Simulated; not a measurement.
# Li4Na2, r2SCAN0: a self-consistent calculation at fixed positions

Program: an electronic-structure code (development build), plane waves with its own PAW datasets. The cell is a known structure type with other elements put in, then strained and with its atoms displaced. It was generated, and needn't be a real material.

## Input

Lengths are in Å, energies in eV and positions fractional. Keys for the starting density, mixing and convergence are left out.

```yaml
crystal:
  lattice:
    - [-0.016977, 4.296104, 4.322369]
    - [4.163013, 0.047458, 4.257934]
    - [4.2443, 4.312956, -0.033829]
  atoms:
    - { symbol: Li, position: [0.625529, 0.595473, 0.599883] }
    - { symbol: Li, position: [0.086428, 0.643223, 0.626813] }
    - { symbol: Li, position: [0.670394, 0.610527, 0.127587] }
    - { symbol: Li, position: [0.597153, 0.12038, 0.633353] }
    - { symbol: Na, position: [0.911866, 0.03278, 0.038216] }
    - { symbol: Na, position: [0.254347, 0.203817, 0.304226] }
kpoints:
  mp_grid: { grid: [2, 2, 2], shift: [0, 0, 0] }
magnetization:
  spin_polarized: false
scf:
  occupations: { method: gaussian, width: 0.0476 }
hamiltonian:
  pseudopotentials: { kind: paw }
  xc: r2scan0
basis:
  ecutwfc: 500
```

## Result

The hybrid ran on the mesh above. Its free energy and density were then corrected to a 4×4×4 mesh, by adding the change that an r2SCAN run showed between the two meshes.

- Free energy: -3796.6149 eV per cell, -632.7692 eV per atom (its zero depends on the PAW datasets)
- Valence electrons: 30
- k-points at the start of the run: 8
- Spin: not polarised

Electrons near each atom are the smooth valence density's integral over a sphere (radii in Å: Li 1.40, Na 1.40). The spheres may overlap, only waves up to 11 Å⁻¹ are summed, and the values aren't ionic charges.

| Atom | Electrons |
|---|---|
| Li 1 | 2.47 |
| Li 2 | 2.44 |
| Li 3 | 2.46 |
| Li 4 | 2.46 |
| Na 5 | 8.25 |
| Na 6 | 8.24 |

Long-wave Fourier components of the smooth valence density, as its integral over the cell times exp(-iG·r), in electrons:

| h k l | d, Å | Re | Im |
|---|---|---|---|
| 0 0 1 | 4.977 | 1.49 | -6.10 |
| 1 0 0 | 4.950 | 3.72 | 0.17 |
| 1 1 1 | 4.924 | 4.55 | 5.71 |
| 0 1 0 | 4.851 | 6.35 | -5.98 |
| 1 1 0 | 4.306 | -0.93 | 0.61 |
| 1 0 1 | 4.280 | 0.87 | 4.88 |
| 0 1 1 | 4.211 | -0.38 | -2.69 |
| 2 1 1 | 3.047 | 11.9 | 1.93 |
| 1 0 -1 | 3.046 | 11.1 | 6.89 |
| 1 1 2 | 3.025 | 13.0 | -3.67 |
| 0 1 -1 | 3.025 | 12.1 | 3.69 |
| 1 -1 0 | 2.979 | 11.1 | 0.67 |
| 1 2 1 | 2.976 | 13.3 | -0.62 |
| 2 1 0 | 2.608 | 4.95 | 12.8 |

This state isn't known to be the ground state.
